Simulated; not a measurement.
# Cs2TaHg6, PBE: a self-consistent calculation at fixed positions

Program: an electronic-structure code (development build), plane waves with its own PAW datasets. The cell is a known structure type with other elements put in, then strained and with its atoms displaced. It was generated, and needn't be a real material.

## Input

Lengths are in Å, energies in eV and positions fractional. Keys for the starting density, mixing and convergence are left out.

```yaml
crystal:
  lattice:
    - [0.130906, 5.282894, 5.150865]
    - [5.287172, 0.05354, 5.228231]
    - [5.317798, 5.390886, 0.022914]
  atoms:
    - { symbol: Cs, position: [0.250857, 0.258127, 0.242924] }
    - { symbol: Cs, position: [0.756621, 0.735933, 0.754215] }
    - { symbol: Ta, position: [0.993339, 0.988456, 0.006998] }
    - { symbol: Hg, position: [0.764706, 0.227189, 0.233316] }
    - { symbol: Hg, position: [0.228371, 0.778425, 0.234502] }
    - { symbol: Hg, position: [0.240028, 0.765813, 0.759674] }
    - { symbol: Hg, position: [0.784465, 0.226621, 0.762085] }
    - { symbol: Hg, position: [0.221037, 0.248353, 0.767367] }
    - { symbol: Hg, position: [0.768855, 0.770963, 0.229817] }
kpoints:
  mp_grid: { grid: [3, 3, 3], shift: [0.0, 0.5, 0.0] }
magnetization:
  spin_polarized: false
scf:
  occupations: { method: fermi_dirac }
  lower_state_search: "off"
hamiltonian:
  pseudopotentials: { kind: paw }
  xc: pbe
basis:
  ecutwfc: 420
```

## Result

- Free energy: -104149.3220 eV per cell, -11572.1469 eV per atom (its zero depends on the PAW datasets)
- Energy extrapolated to zero smearing: -104149.2139 eV per cell
- Valence electrons: 151
- k-points at the start of the run: 14
- Spin: not polarised

Electrons near each atom are the smooth valence density's integral over a sphere (radii in Å: Cs 1.40, Ta 1.40, Hg 1.40). The spheres may overlap, only waves up to 11 Å⁻¹ are summed, and the values aren't ionic charges.

| Atom | Electrons |
|---|---|
| Cs 1 | 6.71 |
| Cs 2 | 6.71 |
| Ta 3 | 12.08 |
| Hg 4 | 18.69 |
| Hg 5 | 18.68 |
| Hg 6 | 18.68 |
| Hg 7 | 18.71 |
| Hg 8 | 18.64 |
| Hg 9 | 18.81 |

Long-wave Fourier components of the smooth valence density, as its integral over the cell times exp(-iG·r), in electrons:

| h k l | d, Å | Re | Im |
|---|---|---|---|
| 1 1 1 | 6.130 | 22.7 | 0.67 |
| 0 0 1 | 6.093 | 21.5 | -0.34 |
| 0 1 0 | 6.050 | 22.4 | 0.63 |
| 1 0 0 | 5.930 | 25.1 | 0.32 |
| 1 0 1 | 5.308 | 33.3 | 2.74 |
| 0 1 1 | 5.234 | 32.6 | -3.41 |
| 1 1 0 | 5.177 | 32.7 | 0.54 |
| 1 1 2 | 3.786 | -11.1 | -0.46 |
| 0 1 -1 | 3.726 | -10.9 | 3.77 |
| 1 2 1 | 3.717 | -11.1 | 0.46 |
| 2 1 1 | 3.686 | -10.3 | 3.23 |
| 1 -1 0 | 3.671 | -10.4 | 3.76 |
| 1 0 -1 | 3.646 | -11.2 | -0.60 |
| 1 0 2 | 3.220 | 1.93 | 0.06 |

This state isn't known to be the ground state.
